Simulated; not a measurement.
# Rb2Cl4Ce2, RPBE +U: a self-consistent calculation at fixed positions

Program: an electronic-structure code (development build), plane waves with its own PAW datasets. The cell is a known structure type with other elements put in, then strained and with its atoms displaced. It was generated, and needn't be a real material.

## Input

Lengths are in Å, energies in eV and positions fractional. Keys for the starting density, mixing and convergence are left out.

```yaml
crystal:
  lattice:
    - [4.636414, -0.095412, -0.009442]
    - [2.527624, -10.169312, -0.073075]
    - [0.012273, -0.04048, -5.801252]
  atoms:
    - { symbol: Rb, position: [0.583318, 0.820659, 0.740707] }
    - { symbol: Rb, position: [0.410934, 0.185083, 0.248084] }
    - { symbol: Cl, position: [0.239019, 0.558712, 0.750838] }
    - { symbol: Cl, position: [0.797891, 0.43132, 0.22811] }
    - { symbol: Ce, position: [0.854228, 0.398475, 0.731513], spin: 1.0 }
    - { symbol: Ce, position: [0.174571, 0.599227, 0.228042], spin: -1.0 }
    - { symbol: Cl, position: [0.950184, 0.14146, 0.715189] }
    - { symbol: Cl, position: [0.081748, 0.856651, 0.259119] }
kpoints:
  mp_grid: { grid: [4, 2, 3], shift: [0.5, 0.5, 0.0] }
magnetization:
  spin_polarized: true
scf:
  occupations: { method: fermi_dirac }
hamiltonian:
  pseudopotentials: { kind: paw }
  xc: rpbe
  hubbard:
    projectors: all-electron-ortho-atomic
    sites: [{ species: Ce, l: f, u: 6.87, j: 0.73 }]
basis:
  ecutwfc: 420
```

## Result

- Free energy: -24061.4828 eV per cell, -3007.6854 eV per atom (its zero depends on the PAW datasets)
- Energy extrapolated to zero smearing: -24061.4184 eV per cell
- Valence electrons: 70
- k-points at the start of the run: 12
- Spin: collinear
- Total spin moment of the cell: about 0.0 μB

Electrons near each atom are the smooth valence density's integral over a sphere (radii in Å: Rb 1.40, Cl 1.28, Ce 1.40). The spheres may overlap, only waves up to 11 Å⁻¹ are summed, and the values aren't ionic charges. The spin moments are the program's own, from other spheres that don't overlap.

| Atom | Electrons | Spin moment, μB |
|---|---|---|
| Rb 1 | 7.45 | -0.04 |
| Rb 2 | 7.46 | 0.04 |
| Cl 3 | 6.33 | 0.01 |
| Cl 4 | 6.32 | -0.01 |
| Ce 5 | 9.39 | 1.11 |
| Ce 6 | 9.38 | -1.12 |
| Cl 7 | 6.27 | 0.01 |
| Cl 8 | 6.26 | -0.01 |

Long-wave Fourier components of the smooth valence density, as its integral over the cell times exp(-iG·r), in electrons:

| h k l | d, Å | Re | Im |
|---|---|---|---|
| 0 1 0 | 10.114 | -14.7 | -0.58 |
| 0 0 1 | 5.801 | -0.95 | -0.07 |
| 0 1 1 | 5.062 | 0.34 | 1.27 |
| 0 2 0 | 5.057 | 1.59 | 0.83 |
| 0 1 -1 | 5.003 | -4.24 | 1.17 |
| 1 1 0 | 4.558 | 2.40 | -1.17 |
| 1 0 0 | 4.476 | 8.95 | -2.08 |
| 1 2 0 | 3.894 | -9.68 | 0.71 |
| 0 2 1 | 3.838 | -3.72 | 0.03 |
| 0 2 -1 | 3.787 | 5.41 | -1.36 |
| 1 -1 0 | 3.747 | -12.7 | 1.64 |
| 1 1 1 | 3.595 | 12.4 | 0.85 |
| 1 1 -1 | 3.572 | -13.5 | 2.24 |
| 1 0 1 | 3.545 | -10.7 | -0.96 |

This state isn't known to be the ground state. An open f shell has many self-consistent states, and a run often ends in a higher one.
